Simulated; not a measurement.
# Fe2Cl2O2, r2SCAN: a self-consistent calculation at fixed positions

Program: an electronic-structure code (development build), plane waves with its own PAW datasets. The cell is a known structure type with other elements put in, at an estimated volume. It was generated, and needn't be a real material.

## Input

Lengths are in Å, energies in eV and positions fractional. Keys for the starting density, mixing and convergence are left out.

```yaml
crystal:
  lattice:
    - [3.73514461, 0.0, 0.0]
    - [0.0, 3.26084046, 0.0]
    - [0.0, 0.0, 7.81613699]
  atoms:
    - { symbol: Fe, position: [0.0, 0.5, 0.1148] }
    - { symbol: Fe, position: [0.5, 0.0, 0.8852] }
    - { symbol: Cl, position: [0.0, 0.0, 0.3279] }
    - { symbol: Cl, position: [0.5, 0.5, 0.6721] }
    - { symbol: O, position: [0.0, 0.0, 0.9542] }
    - { symbol: O, position: [0.5, 0.5, 0.0458] }
kpoints:
  mp_grid: { grid: [5, 6, 3], shift: [0.0, 0.0, 0.5] }
magnetization:
  spin_polarized: false
scf:
  occupations: { method: fermi_dirac }
  lower_state_search: "off"
hamiltonian:
  pseudopotentials: { kind: paw }
  xc: r2scan
basis:
  ecutwfc: 500
```

## Result

- Free energy: -12276.0768 eV per cell, -2046.0128 eV per atom (its zero depends on the PAW datasets)
- Energy extrapolated to zero smearing: -12275.9450 eV per cell
- Valence electrons: 58
- k-points at the start of the run: 24
- Spin: not polarised

Electrons near each atom are the smooth valence density's integral over a sphere (radii in Å: Fe 1.40, Cl 1.28, O 0.95). The spheres may overlap, only waves up to 11 Å⁻¹ are summed, and the values aren't ionic charges.

| Atom | Electrons |
|---|---|
| Fe 1 | 16.03 |
| Fe 2 | 16.03 |
| Cl 3 | 6.21 |
| Cl 4 | 6.21 |
| O 5 | 5.68 |
| O 6 | 5.68 |

Long-wave Fourier components of the smooth valence density, as its integral over the cell times exp(-iG·r), in electrons:

| h k l | d, Å | Re | Im |
|---|---|---|---|
| 0 0 1 | 7.816 | 27.6 | 0.00 |
| 0 0 2 | 3.908 | 6.46 | 0.00 |
| 1 0 1 | 3.370 | 0.00 | -20.2 |
| 1 0 -1 | 3.370 | 0.00 | 20.2 |
| 0 1 1 | 3.009 | 0.00 | 11.2 |
| 0 1 -1 | 3.009 | 0.00 | -11.2 |
| 1 0 2 | 2.700 | 0.00 | -11.9 |
| 1 0 -2 | 2.700 | 0.00 | 11.9 |
| 0 0 3 | 2.605 | -0.93 | 0.00 |
| 0 1 2 | 2.504 | 0.00 | 28.4 |
| 0 1 -2 | 2.504 | 0.00 | -28.4 |
| 1 1 0 | 2.456 | -7.48 | 0.00 |
| 1 -1 0 | 2.456 | -7.48 | 0.00 |
| 1 1 1 | 2.343 | -9.53 | 0.00 |

This state isn't known to be the ground state.
